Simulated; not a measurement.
# F6KVCs2, LDA with spin-orbit coupling: a self-consistent calculation at fixed positions

Program: an electronic-structure code (development build), plane waves with its own PAW datasets. The cell matches entry 1534152 of the Crystallography Open Database, at 1.019 times its volume per atom.

## Input

Lengths are in Å, energies in eV and positions fractional. Keys for the starting density, mixing and convergence are left out.

```yaml
crystal:
  lattice:
    - [0.0, 4.551372, 4.551372]
    - [4.551372, 0.0, 4.551372]
    - [4.551372, 4.551372, 0.0]
  atoms:
    - { symbol: F, position: [0.785, 0.215, 0.215] }
    - { symbol: F, position: [0.215, 0.785, 0.215] }
    - { symbol: F, position: [0.215, 0.785, 0.785] }
    - { symbol: F, position: [0.785, 0.215, 0.785] }
    - { symbol: F, position: [0.215, 0.215, 0.785] }
    - { symbol: F, position: [0.785, 0.785, 0.215] }
    - { symbol: K, position: [0.5, 0.5, 0.5] }
    - { symbol: V, position: [0.0, 0.0, 0.0] }
    - { symbol: Cs, position: [0.25, 0.25, 0.25] }
    - { symbol: Cs, position: [0.75, 0.75, 0.75] }
kpoints:
  mp_grid: { grid: [4, 4, 4], shift: [0.0, 0.0, 0.0] }
magnetization:
  noncollinear: true
  spin_orbit: true
scf:
  occupations: { method: fermi_dirac }
hamiltonian:
  pseudopotentials: { kind: paw_fr }
  xc: lda
basis:
  ecutwfc: 420
```

## Result

- Free energy: -20149.1210 eV per cell, -2014.9121 eV per atom (its zero depends on the PAW datasets)
- Energy extrapolated to zero smearing: -20148.9337 eV per cell
- Valence electrons: 82
- k-points at the start of the run: 8
- Spin: spinor wavefunctions, with every site's spin moment under 0.01 μB

Electrons near each atom are the smooth valence density's integral over a sphere (radii in Å: F 0.96, K 1.40, V 1.40, Cs 1.40). The spheres may overlap, only waves up to 11 Å⁻¹ are summed, and the values aren't ionic charges.

| Atom | Electrons |
|---|---|
| F 1 | 6.68 |
| F 2 | 6.68 |
| F 3 | 6.68 |
| F 4 | 6.68 |
| F 5 | 6.68 |
| F 6 | 6.68 |
| K 7 | 7.88 |
| V 8 | 12.90 |
| Cs 9 | 6.67 |
| Cs 10 | 6.67 |

Long-wave Fourier components of the smooth valence density, as its integral over the cell times exp(-iG·r), in electrons:

| h k l | d, Å | Re | Im |
|---|---|---|---|
| 0 0 1 | 5.255 | 12.2 | 0.00 |
| 0 1 0 | 5.255 | 12.2 | 0.00 |
| 1 0 0 | 5.255 | 12.2 | 0.00 |
| 1 1 1 | 5.255 | 12.2 | 0.00 |
| 0 1 1 | 4.551 | 20.2 | 0.00 |
| 1 0 1 | 4.551 | 20.2 | 0.00 |
| 1 1 0 | 4.551 | 20.2 | 0.00 |
| 1 2 1 | 3.218 | 11.5 | 0.00 |
| 2 1 1 | 3.218 | 11.5 | 0.00 |
| 0 1 -1 | 3.218 | 11.5 | 0.00 |
| 1 0 -1 | 3.218 | 11.5 | 0.00 |
| 1 1 2 | 3.218 | 11.5 | 0.00 |
| 1 -1 0 | 3.218 | 11.5 | 0.00 |
| 0 1 2 | 2.745 | 1.21 | 0.00 |

A later search on this cell and these settings reached a state 65 meV per atom lower, so the state above isn't the ground state.
